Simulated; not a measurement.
# Cs2Co2F6, PBE: a self-consistent calculation at fixed positions

Program: an electronic-structure code (development build), plane waves with its own PAW datasets. The cell is a known structure type with other elements put in, at an estimated volume. It was generated, and needn't be a real material.

## Input

Lengths are in Å, energies in eV and positions fractional. Keys for the starting density, mixing and convergence are left out.

```yaml
crystal:
  lattice:
    - [3.16945949, 1.82988694, 4.97263925]
    - [-3.16945949, 1.82988694, 4.97263925]
    - [0.0, -3.6597828, 4.97263925]
  atoms:
    - { symbol: Cs, position: [0.2428, 0.2428, 0.2428] }
    - { symbol: Cs, position: [0.7428, 0.7428, 0.7428] }
    - { symbol: Co, position: [0.9924, 0.9924, 0.9924] }
    - { symbol: Co, position: [0.4924, 0.4924, 0.4924] }
    - { symbol: F, position: [0.7819, 0.6854, 0.2827] }
    - { symbol: F, position: [0.2827, 0.7819, 0.6854] }
    - { symbol: F, position: [0.6854, 0.2827, 0.7819] }
    - { symbol: F, position: [0.7827, 0.1854, 0.2819] }
    - { symbol: F, position: [0.1854, 0.2819, 0.7827] }
    - { symbol: F, position: [0.2819, 0.7827, 0.1854] }
kpoints:
  mp_grid: { grid: [4, 4, 4], shift: [0.5, 0.5, 0.5] }
magnetization:
  spin_polarized: false
scf:
  occupations: { method: fermi_dirac, width: 0.1477 }
hamiltonian:
  pseudopotentials: { kind: paw }
  xc: pbe
basis:
  ecutwfc: 420
```

## Result

- Free energy: -26444.9291 eV per cell, -2644.4929 eV per atom (its zero depends on the PAW datasets)
- Energy extrapolated to zero smearing: -26444.4828 eV per cell
- Valence electrons: 94
- k-points at the start of the run: 10
- Spin: not polarised

Electrons near each atom are the smooth valence density's integral over a sphere (radii in Å: Cs 1.40, Co 1.39, F 0.96). The spheres may overlap, only waves up to 11 Å⁻¹ are summed, and the values aren't ionic charges.

| Atom | Electrons |
|---|---|
| Cs 1 | 6.72 |
| Cs 2 | 6.72 |
| Co 3 | 15.84 |
| Co 4 | 15.84 |
| F 5 | 6.64 |
| F 6 | 6.64 |
| F 7 | 6.64 |
| F 8 | 6.64 |
| F 9 | 6.64 |
| F 10 | 6.64 |

Long-wave Fourier components of the smooth valence density, as its integral over the cell times exp(-iG·r), in electrons:

| h k l | d, Å | Re | Im |
|---|---|---|---|
| 1 0 1 | 4.421 | 29.7 | -3.31 |
| 0 1 1 | 4.421 | 29.7 | -3.31 |
| 1 1 0 | 4.421 | 29.7 | -3.31 |
| 0 1 -1 | 3.170 | 20.9 | 0.00 |
| 1 0 -1 | 3.170 | 20.9 | 0.00 |
| 1 -1 0 | 3.170 | 20.9 | 0.00 |
| 2 1 1 | 3.085 | 20.7 | 1.41 |
| 1 1 2 | 3.085 | 20.7 | 1.41 |
| 1 2 1 | 3.085 | 20.7 | 1.41 |
| 0 1 2 | 2.673 | 11.6 | 0.02 |
| 0 2 1 | 2.673 | -11.6 | -0.02 |
| 1 0 2 | 2.673 | -11.6 | -0.02 |
| 1 2 0 | 2.673 | 11.6 | 0.02 |
| 2 0 1 | 2.673 | 11.6 | 0.02 |

This state isn't known to be the ground state.
